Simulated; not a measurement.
# Cl12Ir4, LDA: a self-consistent calculation at fixed positions

Program: an electronic-structure code (development build), plane waves with its own PAW datasets. The cell is strained, with displaced atoms. It was generated, and needn't be a real material.

## Input

Lengths are in Å, energies in eV and positions fractional. Keys for the starting density, mixing and convergence are left out.

```yaml
crystal:
  lattice:
    - [-3.573467, 5.052137, 0.006397]
    - [3.48112, -0.051847, 10.671962]
    - [3.52768, 5.019699, -0.039972]
  atoms:
    - { symbol: Cl, position: [0.293052, 0.093539, 0.465103] }
    - { symbol: Cl, position: [0.78153, 0.065051, 0.950189] }
    - { symbol: Cl, position: [0.981342, 0.44054, 0.74875] }
    - { symbol: Cl, position: [0.44569, 0.426288, 0.318458] }
    - { symbol: Cl, position: [0.70568, 0.925893, 0.541687] }
    - { symbol: Cl, position: [0.178913, 0.922276, 0.034479] }
    - { symbol: Cl, position: [0.01508, 0.581385, 0.291685] }
    - { symbol: Cl, position: [0.510227, 0.563518, 0.752662] }
    - { symbol: Ir, position: [0.046841, 0.085441, 0.17713] }
    - { symbol: Ir, position: [0.174161, 0.390733, 0.092986] }
    - { symbol: Ir, position: [0.927794, 0.895272, 0.781422] }
    - { symbol: Ir, position: [0.804971, 0.56847, 0.98268] }
    - { symbol: Cl, position: [0.290746, 0.262522, 0.91787] }
    - { symbol: Cl, position: [0.893452, 0.265157, 0.326791] }
    - { symbol: Cl, position: [0.62745, 0.728457, 0.107174] }
    - { symbol: Cl, position: [0.078141, 0.741103, 0.593457] }
kpoints:
  mp_grid: { grid: [3, 2, 3], shift: [0.0, 0.0, 0.0] }
magnetization:
  spin_polarized: false
scf:
  occupations: { method: fermi_dirac }
  lower_state_search: "off"
hamiltonian:
  pseudopotentials: { kind: paw }
  xc: lda
basis:
  ecutwfc: 420
```

## Result

- Free energy: -59182.3706 eV per cell, -3698.8982 eV per atom (its zero depends on the PAW datasets)
- Energy extrapolated to zero smearing: -59182.3077 eV per cell
- Valence electrons: 152
- k-points at the start of the run: 10
- Spin: not polarised

Electrons near each atom are the smooth valence density's integral over a sphere (radii in Å: Cl 1.28, Ir 1.40). The spheres may overlap, only waves up to 11 Å⁻¹ are summed, and the values aren't ionic charges.

| Atom | Electrons |
|---|---|
| Cl 1 | 6.03 |
| Cl 2 | 6.11 |
| Cl 3 | 6.14 |
| Cl 4 | 6.08 |
| Cl 5 | 6.15 |
| Cl 6 | 6.18 |
| Cl 7 | 6.06 |
| Cl 8 | 6.08 |
| Ir 9 | 15.84 |
| Ir 10 | 16.54 |
| Ir 11 | 15.74 |
| Ir 12 | 15.67 |
| Cl 13 | 6.66 |
| Cl 14 | 6.69 |
| Cl 15 | 6.17 |
| Cl 16 | 6.12 |

Long-wave Fourier components of the smooth valence density, as its integral over the cell times exp(-iG·r), in electrons:

| h k l | d, Å | Re | Im |
|---|---|---|---|
| 0 1 0 | 10.694 | -3.55 | -1.63 |
| 1 0 0 | 5.633 | 42.7 | 1.35 |
| 1 -1 0 | 5.614 | 37.0 | 2.24 |
| 0 0 1 | 5.599 | 33.3 | -6.25 |
| 0 1 1 | 5.558 | -33.6 | 0.67 |
| 0 2 0 | 5.347 | 26.9 | 3.45 |
| 1 0 1 | 5.036 | -1.73 | -0.58 |
| 1 -1 1 | 4.568 | 29.7 | 3.38 |
| 1 1 1 | 4.544 | -28.8 | -9.35 |
| 1 1 0 | 4.528 | -10.5 | -0.72 |
| 0 1 -1 | 4.521 | 10.1 | -8.48 |
| 1 -2 0 | 4.497 | -2.64 | 3.20 |
| 0 2 1 | 4.457 | -3.30 | 0.61 |
| 1 -2 1 | 3.678 | -1.69 | 7.67 |

This state isn't known to be the ground state.
